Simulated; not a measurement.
# Bi2Ba4O8, r2SCAN: a self-consistent calculation at fixed positions

Program: an electronic-structure code (development build), plane waves with its own PAW datasets. The cell is a known structure type with other elements put in, then strained and with its atoms displaced. It was generated, and needn't be a real material.

## Input

Lengths are in Å, energies in eV and positions fractional. Keys for the starting density, mixing and convergence are left out.

```yaml
crystal:
  lattice:
    - [0.169843, 5.192629, 5.135537]
    - [5.354829, 0.045158, 5.260223]
    - [5.372034, 5.33452, 0.027953]
  atoms:
    - { symbol: Bi, position: [0.12702, 0.132183, 0.121968] }
    - { symbol: Bi, position: [0.872065, 0.880137, 0.87008] }
    - { symbol: Ba, position: [0.500919, 0.493862, 0.514116] }
    - { symbol: Ba, position: [0.011431, 0.493758, 0.484445] }
    - { symbol: Ba, position: [0.496794, 0.498603, 0.008175] }
    - { symbol: Ba, position: [0.511646, 0.996737, 0.492952] }
    - { symbol: O, position: [0.270341, 0.249298, 0.253802] }
    - { symbol: O, position: [0.278637, 0.746614, 0.740032] }
    - { symbol: O, position: [0.265676, 0.24997, 0.721664] }
    - { symbol: O, position: [0.735896, 0.292433, 0.729156] }
    - { symbol: O, position: [0.715537, 0.257467, 0.261323] }
    - { symbol: O, position: [0.728925, 0.751748, 0.738094] }
    - { symbol: O, position: [0.271035, 0.724647, 0.250307] }
    - { symbol: O, position: [0.740494, 0.742096, 0.283679] }
kpoints:
  mp_grid: { grid: [3, 3, 3], shift: [0.0, 0.0, 0.0] }
magnetization:
  spin_polarized: false
scf:
  occupations: { method: fermi_dirac }
  lower_state_search: "off"
hamiltonian:
  pseudopotentials: { kind: paw }
  xc: r2scan
basis:
  ecutwfc: 500
```

## Result

- Free energy: -53231.3315 eV per cell, -3802.2380 eV per atom (its zero depends on the PAW datasets)
- Energy extrapolated to zero smearing: -53231.1700 eV per cell
- Valence electrons: 118
- k-points at the start of the run: 14
- Spin: not polarised

Electrons near each atom are the smooth valence density's integral over a sphere (radii in Å: Bi 1.40, Ba 1.40, O 0.95). The spheres may overlap, only waves up to 11 Å⁻¹ are summed, and the values aren't ionic charges.

| Atom | Electrons |
|---|---|
| Bi 1 | 12.44 |
| Bi 2 | 12.43 |
| Ba 3 | 7.54 |
| Ba 4 | 7.52 |
| Ba 5 | 7.54 |
| Ba 6 | 7.56 |
| O 7 | 5.60 |
| O 8 | 5.58 |
| O 9 | 5.57 |
| O 10 | 5.60 |
| O 11 | 5.59 |
| O 12 | 5.56 |
| O 13 | 5.56 |
| O 14 | 5.58 |

Long-wave Fourier components of the smooth valence density, as its integral over the cell times exp(-iG·r), in electrons:

| h k l | d, Å | Re | Im |
|---|---|---|---|
| 1 1 1 | 6.134 | 1.58 | 0.88 |
| 0 0 1 | 6.092 | -1.87 | -0.36 |
| 0 1 0 | 6.067 | -0.58 | -0.99 |
| 1 0 0 | 5.876 | -3.66 | -0.04 |
| 0 1 1 | 5.274 | -0.54 | 0.59 |
| 1 0 1 | 5.238 | -0.32 | -1.83 |
| 1 1 0 | 5.181 | -0.59 | 0.15 |
| 1 1 2 | 3.785 | -19.6 | -2.61 |
| 1 2 1 | 3.752 | -19.2 | 0.01 |
| 0 1 -1 | 3.720 | 19.3 | -0.68 |
| 1 -1 0 | 3.651 | 19.1 | 0.57 |
| 2 1 1 | 3.648 | -19.2 | 1.29 |
| 1 0 -1 | 3.643 | 19.1 | -1.41 |
| 1 2 2 | 3.226 | -17.2 | 1.43 |

This state isn't known to be the ground state.
